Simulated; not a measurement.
# BiCm, PBE: a self-consistent calculation at fixed positions

Program: an electronic-structure code (development build), plane waves with its own PAW datasets. The cell matches entry 1527406 of the Crystallography Open Database, at 0.972 times its volume per atom.

## Input

Lengths are in Å, energies in eV and positions fractional. Keys for the starting density, mixing and convergence are left out.

```yaml
crystal:
  lattice:
    - [0.0, 3.134122, 3.134122]
    - [3.134122, 0.0, 3.134122]
    - [3.134122, 3.134122, 0.0]
  atoms:
    - { symbol: Bi, position: [0.0, 0.0, 0.0] }
    - { symbol: Cm, position: [0.5, 0.5, 0.5] }
kpoints:
  mp_grid: { grid: [5, 5, 5], shift: [0.0, 0.0, 0.0] }
magnetization:
  spin_polarized: false
scf:
  occupations: { method: fermi_dirac }
  lower_state_search: "off"
hamiltonian:
  pseudopotentials: { kind: paw }
  xc: pbe
basis:
  ecutwfc: 420
```

## Result

- Free energy: -28587.5270 eV per cell, -14293.7635 eV per atom (its zero depends on the PAW datasets)
- Energy extrapolated to zero smearing: -28587.1585 eV per cell
- Valence electrons: 33
- k-points at the start of the run: 10
- Spin: not polarised

Electrons near each atom are the smooth valence density's integral over a sphere (radii in Å: Bi 1.40, Cm 1.40). The spheres may overlap, only waves up to 11 Å⁻¹ are summed, and the values aren't ionic charges.

| Atom | Electrons |
|---|---|
| Bi 1 | 13.08 |
| Cm 2 | 15.49 |

Long-wave Fourier components of the smooth valence density, as its integral over the cell times exp(-iG·r), in electrons:

| h k l | d, Å | Re | Im |
|---|---|---|---|
| 0 0 1 | 3.619 | -1.87 | 0.00 |
| 0 1 0 | 3.619 | -1.87 | 0.00 |
| 1 0 0 | 3.619 | -1.87 | 0.00 |
| 1 1 1 | 3.619 | -1.87 | 0.00 |
| 0 1 1 | 3.134 | 18.3 | 0.00 |
| 1 0 1 | 3.134 | 18.3 | 0.00 |
| 1 1 0 | 3.134 | 18.3 | 0.00 |
| 0 1 -1 | 2.216 | 11.8 | 0.00 |
| 1 0 -1 | 2.216 | 11.8 | 0.00 |
| 1 1 2 | 2.216 | 11.8 | 0.00 |
| 1 -1 0 | 2.216 | 11.8 | 0.00 |
| 1 2 1 | 2.216 | 11.8 | 0.00 |
| 2 1 1 | 2.216 | 11.8 | 0.00 |
| 0 1 2 | 1.890 | -1.14 | 0.00 |

This state isn't known to be the ground state.
